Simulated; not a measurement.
# Fe2O4Tl2, PBE +U: a self-consistent calculation at fixed positions

Program: an electronic-structure code (development build), plane waves with its own PAW datasets. The cell is strained, with displaced atoms. It was generated, and needn't be a real material.

## Input

Lengths are in Å, energies in eV and positions fractional. Keys for the starting density, mixing and convergence are left out.

```yaml
crystal:
  lattice:
    - [5.629823, 0.019615, -0.046]
    - [-2.797924, 4.768738, 0.051147]
    - [-0.051706, -3.157161, 4.806731]
  atoms:
    - { symbol: Fe, position: [0.369345, 0.757914, 0.129468], spin: 4.0 }
    - { symbol: Fe, position: [0.601661, 0.244244, 0.857065], spin: -4.0 }
    - { symbol: O, position: [0.502728, 0.009739, 0.535579], spin: 0.0 }
    - { symbol: O, position: [0.486528, 0.973452, 0.984218], spin: 0.0 }
    - { symbol: O, position: [0.974015, 0.443047, 0.974028], spin: 0.0 }
    - { symbol: O, position: [0.488147, 0.488565, 0.969257], spin: 0.0 }
    - { symbol: Tl, position: [0.082793, 0.240372, 0.369268], spin: 0.0 }
    - { symbol: Tl, position: [0.865984, 0.757254, 0.625832], spin: 0.0 }
kpoints:
  mp_grid: { grid: [4, 5, 4], shift: [0.0, 0.5, 0.0] }
magnetization:
  spin_polarized: true
scf:
  occupations: { method: gaussian, width: 0.1883 }
hamiltonian:
  pseudopotentials: { kind: paw }
  xc: pbe
  hubbard:
    projectors: all-electron-ortho-atomic
    sites: [{ species: Fe, l: d, u_eff: 6.8 }]
basis:
  ecutwfc: 420
```

## Result

- Free energy: -34107.5943 eV per cell, -4263.4493 eV per atom (its zero depends on the PAW datasets)
- Energy extrapolated to zero smearing: -34107.5943 eV per cell
- Valence electrons: 82
- k-points at the start of the run: 42
- Spin: collinear
- Total spin moment of the cell: about 0.0 μB

Electrons near each atom are the smooth valence density's integral over a sphere (radii in Å: Fe 1.40, O 0.95, Tl 1.40). The spheres may overlap, only waves up to 11 Å⁻¹ are summed, and the values aren't ionic charges. The spin moments are the program's own, from other spheres that don't overlap.

| Atom | Electrons | Spin moment, μB |
|---|---|---|
| Fe 1 | 17.04 | 3.33 |
| Fe 2 | 18.58 | -3.14 |
| O 3 | 5.91 | -0.04 |
| O 4 | 5.87 | 0.07 |
| O 5 | 5.77 | 0.01 |
| O 6 | 5.86 | -0.01 |
| Tl 7 | 11.11 | -0.04 |
| Tl 8 | 11.10 | 0.00 |

Long-wave Fourier components of the smooth valence density, as its integral over the cell times exp(-iG·r), in electrons:

| h k l | d, Å | Re | Im |
|---|---|---|---|
| 0 0 1 | 4.825 | 15.2 | 4.27 |
| 1 -1 0 | 4.614 | -16.7 | 1.41 |
| 1 0 0 | 4.600 | -16.1 | 0.68 |
| 0 1 -1 | 4.521 | -17.0 | -0.06 |
| 1 0 -1 | 4.053 | -1.19 | 1.59 |
| 0 1 0 | 4.010 | 2.26 | -1.68 |
| 1 -1 1 | 3.983 | 3.11 | 0.67 |
| 1 -1 -1 | 2.926 | -35.1 | -0.35 |
| 1 0 1 | 2.892 | -34.6 | -6.82 |
| 0 1 -2 | 2.868 | -34.8 | 5.06 |
| 2 -1 0 | 2.815 | 33.2 | 7.90 |
| 1 1 -1 | 2.781 | 34.0 | 1.05 |
| 1 -2 1 | 2.764 | 33.2 | 3.11 |
| 1 0 -2 | 2.497 | 0.61 | -1.48 |

This state isn't known to be the ground state.
